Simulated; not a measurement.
# Ni2Sb2, PBE +U: a self-consistent calculation at fixed positions

Program: an electronic-structure code (development build), plane waves with its own PAW datasets. The cell is a known structure type with other elements put in, at an estimated volume. It was generated, and needn't be a real material.

## Input

Lengths are in Å, energies in eV and positions fractional. Keys for the starting density, mixing and convergence are left out.

```yaml
crystal:
  lattice:
    - [5.36708052, 2.68354026, 2.68354026]
    - [2.68354026, 5.36708052, 2.68354026]
    - [2.68354026, 2.68354026, 5.36708052]
  atoms:
    - { symbol: Ni, position: [0.0, 0.0, 0.0], spin: 3.0 }
    - { symbol: Ni, position: [0.5, 0.5, 0.5], spin: 3.0 }
    - { symbol: Sb, position: [0.25, 0.25, 0.25] }
    - { symbol: Sb, position: [0.75, 0.75, 0.75] }
kpoints:
  mp_grid: { grid: [6, 6, 6], shift: [0.0, 0.0, 0.0] }
magnetization:
  spin_polarized: true
scf:
  occupations: { method: gaussian, width: 0.0465 }
hamiltonian:
  pseudopotentials: { kind: paw }
  xc: pbe
  hubbard:
    projectors: all-electron-ortho-atomic
    sites: [{ species: Ni, l: d, u_eff: 6.61 }]
basis:
  ecutwfc: 420
```

## Result

- Free energy: -24643.1966 eV per cell, -6160.7991 eV per atom (its zero depends on the PAW datasets)
- Energy extrapolated to zero smearing: -24643.1956 eV per cell
- Valence electrons: 66
- k-points at the start of the run: 112 (the crystal's symmetry wasn't imposed)
- Spin: collinear
- Total spin moment of the cell: about 1.4 μB

Electrons near each atom are the smooth valence density's integral over a sphere (radii in Å: Ni 1.38, Sb 1.40). The spheres may overlap, only waves up to 11 Å⁻¹ are summed, and the values aren't ionic charges. The spin moments are the program's own, from other spheres that don't overlap.

| Atom | Electrons | Spin moment, μB |
|---|---|---|
| Ni 1 | 17.61 | 0.86 |
| Ni 2 | 17.61 | 0.86 |
| Sb 3 | 13.18 | -0.08 |
| Sb 4 | 13.18 | -0.08 |

Long-wave Fourier components of the smooth valence density, as its integral over the cell times exp(-iG·r), in electrons:

| h k l | d, Å | Re | Im |
|---|---|---|---|
| 0 1 1 | 3.099 | 9.51 | 0.00 |
| 1 0 1 | 3.099 | 9.51 | 0.00 |
| 1 1 0 | 3.099 | 9.50 | 0.00 |
| 2 2 2 | 3.099 | 9.51 | 0.00 |
| 2 1 1 | 2.683 | 41.6 | 0.00 |
| 1 1 2 | 2.683 | 41.7 | 0.00 |
| 1 2 1 | 2.683 | 41.6 | 0.00 |
| 1 0 -1 | 1.897 | 31.2 | 0.00 |
| 1 -1 0 | 1.897 | 31.0 | 0.00 |
| 2 3 3 | 1.897 | 31.2 | 0.00 |
| 3 3 2 | 1.897 | 31.0 | 0.00 |
| 0 1 -1 | 1.897 | 31.2 | 0.00 |
| 3 2 3 | 1.897 | 31.2 | 0.00 |
| 2 0 0 | 1.618 | 8.24 | 0.00 |

This state isn't known to be the ground state.
